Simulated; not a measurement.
# K2Nd2S4, r2SCAN: a self-consistent calculation at fixed positions

Program: an electronic-structure code (development build), plane waves with its own PAW datasets. The cell matches entry 2020009 of the Crystallography Open Database, at 0.982 times its volume per atom.

## Input

Lengths are in Å, energies in eV and positions fractional. Keys for the starting density, mixing and convergence are left out.

```yaml
crystal:
  lattice:
    - [2.06902071, 1.19455055, 7.25680212]
    - [-2.06902071, 1.19455055, 7.25680212]
    - [0.0, -4.77820218, 14.51360423]
  atoms:
    - { symbol: K, position: [0.0, 0.0, 0.0] }
    - { symbol: K, position: [0.0, 0.0, 0.5] }
    - { symbol: Nd, position: [0.5, 0.5, 0.25] }
    - { symbol: Nd, position: [0.5, 0.5, 0.75] }
    - { symbol: S, position: [0.23595, 0.23595, 0.117975] }
    - { symbol: S, position: [0.23595, 0.23595, 0.617975] }
    - { symbol: S, position: [0.76405, 0.76405, 0.382025] }
    - { symbol: S, position: [0.76405, 0.76405, 0.882025] }
kpoints:
  mp_grid: { grid: [5, 5, 3], shift: [0.5, 0.5, 0.0] }
magnetization:
  spin_polarized: true
scf:
  occupations: { method: cold, width: 0.0402 }
hamiltonian:
  pseudopotentials: { kind: paw }
  xc: r2scan
basis:
  ecutwfc: 500
```

## Result

- Free energy: -21416.0767 eV per cell, -2677.0096 eV per atom (its zero depends on the PAW datasets)
- Energy extrapolated to zero smearing: -21416.0767 eV per cell
- Valence electrons: 70
- k-points at the start of the run: 38 (the crystal's symmetry wasn't imposed)
- Spin: collinear
- Total spin moment of the cell: about 6.0 μB

Electrons near each atom are the smooth valence density's integral over a sphere (radii in Å: K 1.40, Nd 1.40, S 1.32). The spheres may overlap, only waves up to 11 Å⁻¹ are summed, and the values aren't ionic charges. The spin moments are the program's own, from other spheres that don't overlap.

| Atom | Electrons | Spin moment, μB |
|---|---|---|
| K 1 | 7.85 | 0.00 |
| K 2 | 7.85 | 0.00 |
| Nd 3 | 11.45 | 3.03 |
| Nd 4 | 11.45 | 3.03 |
| S 5 | 5.40 | -0.05 |
| S 6 | 5.40 | -0.05 |
| S 7 | 5.40 | -0.05 |
| S 8 | 5.40 | -0.05 |

Long-wave Fourier components of the smooth valence density, as its integral over the cell times exp(-iG·r), in electrons:

| h k l | d, Å | Re | Im |
|---|---|---|---|
| 1 1 2 | 7.257 | -13.6 | 0.00 |
| 2 2 4 | 3.628 | 15.4 | 0.00 |
| 0 0 2 | 3.536 | -2.78 | 0.00 |
| 0 1 0 | 3.536 | -2.78 | 0.00 |
| 1 0 0 | 3.536 | -2.78 | 0.00 |
| 1 1 0 | 3.404 | 13.3 | 0.00 |
| 0 1 2 | 3.404 | 13.3 | 0.00 |
| 1 0 2 | 3.404 | 13.3 | 0.00 |
| 1 1 4 | 2.993 | 33.3 | 0.00 |
| 1 2 2 | 2.993 | 33.3 | 0.00 |
| 2 1 2 | 2.993 | 33.3 | 0.00 |
| 2 2 2 | 2.767 | 1.55 | 0.00 |
| 1 2 4 | 2.767 | 1.55 | 0.00 |
| 2 1 4 | 2.767 | 1.55 | 0.00 |

This state isn't known to be the ground state. An open f shell has many self-consistent states, and a run often ends in a higher one.
